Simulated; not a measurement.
# Mo3, PBE: a self-consistent calculation at fixed positions

Program: an electronic-structure code (development build), plane waves with its own PAW datasets. The cell is a crystal's, with a point defect. It was generated, and needn't be a real material.

## Input

Lengths are in Å, energies in eV and positions fractional. Keys for the starting density, mixing and convergence are left out.

```yaml
crystal:
  lattice:
    - [-1.448543, 1.542021, 4.791932]
    - [3.208455, -0.01673, 3.303988]
    - [-0.015435, 3.072493, -0.001295]
  atoms:
    - { symbol: Mo, position: [0.008094, 0.972788, 0.985625] }
    - { symbol: Mo, position: [0.995528, 0.486457, 0.404725] }
    - { symbol: Mo, position: [0.517945, 0.236116, 0.735124] }
kpoints:
  mp_grid: { grid: [4, 5, 6], shift: [0.5, 0.0, 0.5] }
magnetization:
  spin_polarized: false
scf:
  occupations: { method: fermi_dirac }
  lower_state_search: "off"
hamiltonian:
  pseudopotentials: { kind: paw }
  xc: pbe
basis:
  ecutwfc: 420
```

## Result

- Free energy: -14864.7848 eV per cell, -4954.9283 eV per atom (its zero depends on the PAW datasets)
- Energy extrapolated to zero smearing: -14864.7140 eV per cell
- Valence electrons: 42
- k-points at the start of the run: 60
- Spin: not polarised

Electrons near each atom are the smooth valence density's integral over a sphere (radii in Å: Mo 1.40). The spheres may overlap, only waves up to 11 Å⁻¹ are summed, and the values aren't ionic charges.

| Atom | Electrons |
|---|---|
| Mo 1 | 12.72 |
| Mo 2 | 12.66 |
| Mo 3 | 12.55 |

Long-wave Fourier components of the smooth valence density, as its integral over the cell times exp(-iG·r), in electrons:

| h k l | d, Å | Re | Im |
|---|---|---|---|
| 1 0 0 | 4.372 | 10.4 | 0.95 |
| 1 1 0 | 4.125 | 0.25 | 10.1 |
| 0 1 0 | 4.024 | 0.76 | -8.96 |
| 1 0 1 | 2.905 | 1.24 | -11.4 |
| 0 0 1 | 2.893 | 0.63 | 3.67 |
| 0 1 -1 | 2.564 | 5.47 | -2.57 |
| 1 1 1 | 2.546 | 4.59 | 5.01 |
| 2 1 0 | 2.497 | -0.81 | -6.26 |
| 1 -1 0 | 2.430 | -1.30 | -6.49 |
| 1 2 0 | 2.302 | 16.1 | 2.98 |
| 1 1 -1 | 2.223 | 14.9 | -2.87 |
| 2 1 1 | 2.222 | 14.2 | 4.14 |
| 1 -1 1 | 2.201 | 14.6 | 1.47 |
| 2 0 0 | 2.186 | 14.9 | -1.34 |

This state isn't known to be the ground state.
